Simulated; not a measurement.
# Cl2Ba2Cd2, r2SCAN: a self-consistent calculation at fixed positions

Program: an electronic-structure code (development build), plane waves with its own PAW datasets. The cell is a known structure type with other elements put in, then strained and with its atoms displaced. It was generated, and needn't be a real material.

## Input

Lengths are in Å, energies in eV and positions fractional. Keys for the starting density, mixing and convergence are left out.

```yaml
crystal:
  lattice:
    - [4.822369, 0.093472, -0.02341]
    - [-2.330235, 4.123576, -0.019283]
    - [-0.050711, -0.077511, 10.51486]
  atoms:
    - { symbol: Cl, position: [0.303162, 0.662887, 0.245173] }
    - { symbol: Cl, position: [0.67035, 0.348822, 0.778302] }
    - { symbol: Ba, position: [0.018695, 0.978262, 0.993717] }
    - { symbol: Ba, position: [0.022436, 0.995183, 0.498832] }
    - { symbol: Cd, position: [0.363044, 0.694672, 0.744044] }
    - { symbol: Cd, position: [0.675195, 0.338027, 0.221392] }
kpoints:
  mp_grid: { grid: [4, 4, 2], shift: [0.5, 0.5, 0.5] }
magnetization:
  spin_polarized: false
scf:
  occupations: { method: fermi_dirac }
  lower_state_search: "off"
hamiltonian:
  pseudopotentials: { kind: paw }
  xc: r2scan
basis:
  ecutwfc: 500
```

## Result

- Free energy: -30637.4563 eV per cell, -5106.2427 eV per atom (its zero depends on the PAW datasets)
- Energy extrapolated to zero smearing: -30637.3946 eV per cell
- Valence electrons: 74
- k-points at the start of the run: 16
- Spin: not polarised

Electrons near each atom are the smooth valence density's integral over a sphere (radii in Å: Cl 1.28, Ba 1.40, Cd 1.40). The spheres may overlap, only waves up to 11 Å⁻¹ are summed, and the values aren't ionic charges.

| Atom | Electrons |
|---|---|
| Cl 1 | 6.21 |
| Cl 2 | 6.22 |
| Ba 3 | 7.31 |
| Ba 4 | 7.29 |
| Cd 5 | 18.73 |
| Cd 6 | 18.73 |

Long-wave Fourier components of the smooth valence density, as its integral over the cell times exp(-iG·r), in electrons:

| h k l | d, Å | Re | Im |
|---|---|---|---|
| 0 0 1 | 10.514 | 4.10 | 0.48 |
| 0 0 2 | 5.257 | -31.1 | -5.21 |
| 1 0 0 | 4.244 | -11.3 | 0.39 |
| 0 1 0 | 4.168 | -8.93 | 2.54 |
| 1 -1 0 | 4.104 | -11.4 | -2.60 |
| 1 0 -1 | 3.957 | -18.5 | 7.46 |
| 1 0 1 | 3.914 | 15.8 | 0.00 |
| 0 1 -1 | 3.894 | 18.2 | -5.67 |
| 0 1 1 | 3.855 | -21.8 | -0.36 |
| 1 -1 -1 | 3.824 | 17.2 | -5.38 |
| 1 -1 1 | 3.822 | -20.5 | -2.54 |
| 0 0 3 | 3.505 | -8.54 | -1.00 |
| 1 0 -2 | 3.328 | 24.3 | -4.43 |
| 0 1 -2 | 3.289 | 26.0 | -4.44 |

This state isn't known to be the ground state.
